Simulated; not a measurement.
# ErAs, HSE06: a self-consistent calculation at fixed positions

Program: an electronic-structure code (development build), plane waves with its own PAW datasets. The cell is a known structure type with other elements put in, at an estimated volume. It was generated, and needn't be a real material.

## Input

Lengths are in Å, energies in eV and positions fractional. Keys for the starting density, mixing and convergence are left out.

```yaml
crystal:
  lattice:
    - [0.0, 2.903558, 2.903558]
    - [2.903558, 0.0, 2.903558]
    - [2.903558, 2.903558, 0.0]
  atoms:
    - { symbol: Er, position: [0.0, 0.0, 0.0] }
    - { symbol: As, position: [0.5, 0.5, 0.5] }
kpoints:
  mp_grid: { grid: [3, 3, 3], shift: [0, 0, 0] }
magnetization:
  spin_polarized: false
scf:
  occupations: { method: gaussian, width: 0.0304 }
hamiltonian:
  pseudopotentials: { kind: paw }
  xc: hse06
basis:
  ecutwfc: 420
```

## Result

The hybrid ran on the mesh above. Its free energy and density were then corrected to a 5×5×5 mesh, by adding the change that a PBE run showed between the two meshes.

- Free energy: -16943.6004 eV per cell, -8471.8002 eV per atom (its zero depends on the PAW datasets)
- Valence electrons: 37
- Spin: not polarised

Electrons near each atom are the smooth valence density's integral over a sphere (radii in Å: Er 1.40, As 1.40). The spheres may overlap, only waves up to 11 Å⁻¹ are summed, and the values aren't ionic charges.

| Atom | Electrons |
|---|---|
| Er 1 | 20.00 |
| As 2 | 14.14 |

Long-wave Fourier components of the smooth valence density, as its integral over the cell times exp(-iG·r), in electrons:

| h k l | d, Å | Re | Im |
|---|---|---|---|
| 0 0 1 | 3.353 | 4.72 | 0.00 |
| 0 1 0 | 3.353 | 4.72 | 0.00 |
| 1 0 0 | 3.353 | 4.72 | 0.00 |
| 1 1 1 | 3.353 | 4.72 | 0.00 |
| 0 1 1 | 2.904 | 24.1 | 0.00 |
| 1 0 1 | 2.904 | 24.2 | 0.00 |
| 1 1 0 | 2.904 | 24.1 | 0.00 |
| 0 1 -1 | 2.053 | 17.9 | 0.00 |
| 1 0 -1 | 2.053 | 17.9 | 0.00 |
| 1 1 2 | 2.053 | 17.9 | 0.00 |
| 1 -1 0 | 2.053 | 17.9 | 0.00 |
| 1 2 1 | 2.053 | 17.9 | 0.00 |
| 2 1 1 | 2.053 | 17.9 | 0.00 |
| 0 1 2 | 1.751 | 2.58 | 0.00 |

A later search on this cell and these settings reached a lower state, so the state above isn't the ground state.
